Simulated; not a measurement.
# ThSb, a composed functional: a self-consistent calculation at fixed positions

Program: an electronic-structure code (development build), plane waves with its own PAW datasets. The cell is a known structure type with other elements put in, at an estimated volume. It was generated, and needn't be a real material.

## Input

Lengths are in Å, energies in eV and positions fractional. Keys for the starting density, mixing and convergence are left out.

```yaml
crystal:
  lattice:
    - [0.0, 3.222795, 3.222795]
    - [3.222795, 0.0, 3.222795]
    - [3.222795, 3.222795, 0.0]
  atoms:
    - { symbol: Th, position: [0.0, 0.0, 0.0] }
    - { symbol: Sb, position: [0.5, 0.5, 0.5] }
kpoints:
  mp_grid: { grid: [5, 5, 5], shift: [0.0, 0.0, 0.0] }
magnetization:
  spin_polarized: false
scf:
  occupations: { method: fermi_dirac }
  lower_state_search: "off"
hamiltonian:
  pseudopotentials: { kind: paw }
  xc: { exchange: r2scan, correlation: pbe }
basis:
  ecutwfc: 500
```

## Result

- Free energy: -19743.4306 eV per cell, -9871.7153 eV per atom (its zero depends on the PAW datasets)
- Energy extrapolated to zero smearing: -19743.4082 eV per cell
- Valence electrons: 27
- k-points at the start of the run: 10
- Spin: not polarised

Electrons near each atom are the smooth valence density's integral over a sphere (radii in Å: Th 1.40, Sb 1.40). The spheres may overlap, only waves up to 11 Å⁻¹ are summed, and the values aren't ionic charges.

| Atom | Electrons |
|---|---|
| Th 1 | 8.42 |
| Sb 2 | 13.33 |

Long-wave Fourier components of the smooth valence density, as its integral over the cell times exp(-iG·r), in electrons:

| h k l | d, Å | Re | Im |
|---|---|---|---|
| 0 0 1 | 3.721 | -5.09 | 0.00 |
| 0 1 0 | 3.721 | -5.09 | 0.00 |
| 1 0 0 | 3.721 | -5.09 | 0.00 |
| 1 1 1 | 3.721 | -5.09 | 0.00 |
| 0 1 1 | 3.223 | 13.7 | 0.00 |
| 1 0 1 | 3.223 | 13.7 | 0.00 |
| 1 1 0 | 3.223 | 13.7 | 0.00 |
| 1 2 1 | 2.279 | 8.59 | 0.00 |
| 2 1 1 | 2.279 | 8.59 | 0.00 |
| 0 1 -1 | 2.279 | 8.59 | 0.00 |
| 1 0 -1 | 2.279 | 8.59 | 0.00 |
| 1 1 2 | 2.279 | 8.59 | 0.00 |
| 1 -1 0 | 2.279 | 8.59 | 0.00 |
| 0 1 2 | 1.943 | -4.63 | 0.00 |

This state isn't known to be the ground state.
